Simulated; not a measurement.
# Cl4Eu2, a composed functional: a self-consistent calculation at fixed positions

Program: an electronic-structure code (development build), plane waves with its own PAW datasets. The cell is a known structure type with other elements put in, then strained and with its atoms displaced. It was generated, and needn't be a real material.

## Input

Lengths are in Å, energies in eV and positions fractional. Keys for the starting density, mixing and convergence are left out.

```yaml
crystal:
  lattice:
    - [0.010568, 4.562733, 4.561108]
    - [4.549495, 0.010593, 4.561084]
    - [4.541715, 4.554927, 0.018374]
  atoms:
    - { symbol: Cl, position: [0.672339, 0.585091, 0.597688] }
    - { symbol: Cl, position: [0.11102, 0.570747, 0.664417] }
    - { symbol: Cl, position: [0.704322, 0.568111, 0.137831] }
    - { symbol: Cl, position: [0.64523, 0.075891, 0.609857] }
    - { symbol: Eu, position: [0.010467, 0.007253, 0.92458] }
    - { symbol: Eu, position: [0.291159, 0.277391, 0.173347] }
kpoints:
  mp_grid: { grid: [4, 4, 4], shift: [0.0, 0.0, 0.5] }
magnetization:
  spin_polarized: false
scf:
  occupations: { method: cold, width: 0.0609 }
  lower_state_search: "off"
hamiltonian:
  pseudopotentials: { kind: paw }
  xc: { exchange: rpbe, correlation: none }
basis:
  ecutwfc: 420
```

## Result

- Free energy: -21612.1718 eV per cell, -3602.0286 eV per atom (its zero depends on the PAW datasets)
- Energy extrapolated to zero smearing: -21612.1612 eV per cell
- Valence electrons: 62
- k-points at the start of the run: 32
- Spin: not polarised

Electrons near each atom are the smooth valence density's integral over a sphere (radii in Å: Cl 1.28, Eu 1.40). The spheres may overlap, only waves up to 11 Å⁻¹ are summed, and the values aren't ionic charges.

| Atom | Electrons |
|---|---|
| Cl 1 | 6.16 |
| Cl 2 | 6.16 |
| Cl 3 | 6.16 |
| Cl 4 | 6.15 |
| Eu 5 | 14.60 |
| Eu 6 | 14.60 |

Long-wave Fourier components of the smooth valence density, as its integral over the cell times exp(-iG·r), in electrons:

| h k l | d, Å | Re | Im |
|---|---|---|---|
| 1 1 1 | 5.267 | 4.31 | 9.74 |
| 0 1 0 | 5.251 | 0.61 | -8.64 |
| 1 0 0 | 5.251 | 6.37 | -2.24 |
| 0 0 1 | 5.239 | 9.67 | 1.96 |
| 1 0 1 | 4.553 | 2.27 | 1.32 |
| 1 1 0 | 4.552 | -3.11 | 3.43 |
| 0 1 1 | 4.540 | -1.38 | 1.30 |
| 2 1 1 | 3.226 | 19.1 | -1.39 |
| 1 2 1 | 3.221 | 20.4 | 0.80 |
| 1 1 2 | 3.216 | 15.8 | 14.1 |
| 1 -1 0 | 3.214 | 19.0 | -3.34 |
| 0 1 -1 | 3.213 | 16.8 | -11.3 |
| 1 0 -1 | 3.208 | 16.4 | -14.4 |
| 2 2 1 | 2.751 | 12.4 | -6.89 |

A later search on this cell and these settings reached a lower state, so the state above isn't the ground state.
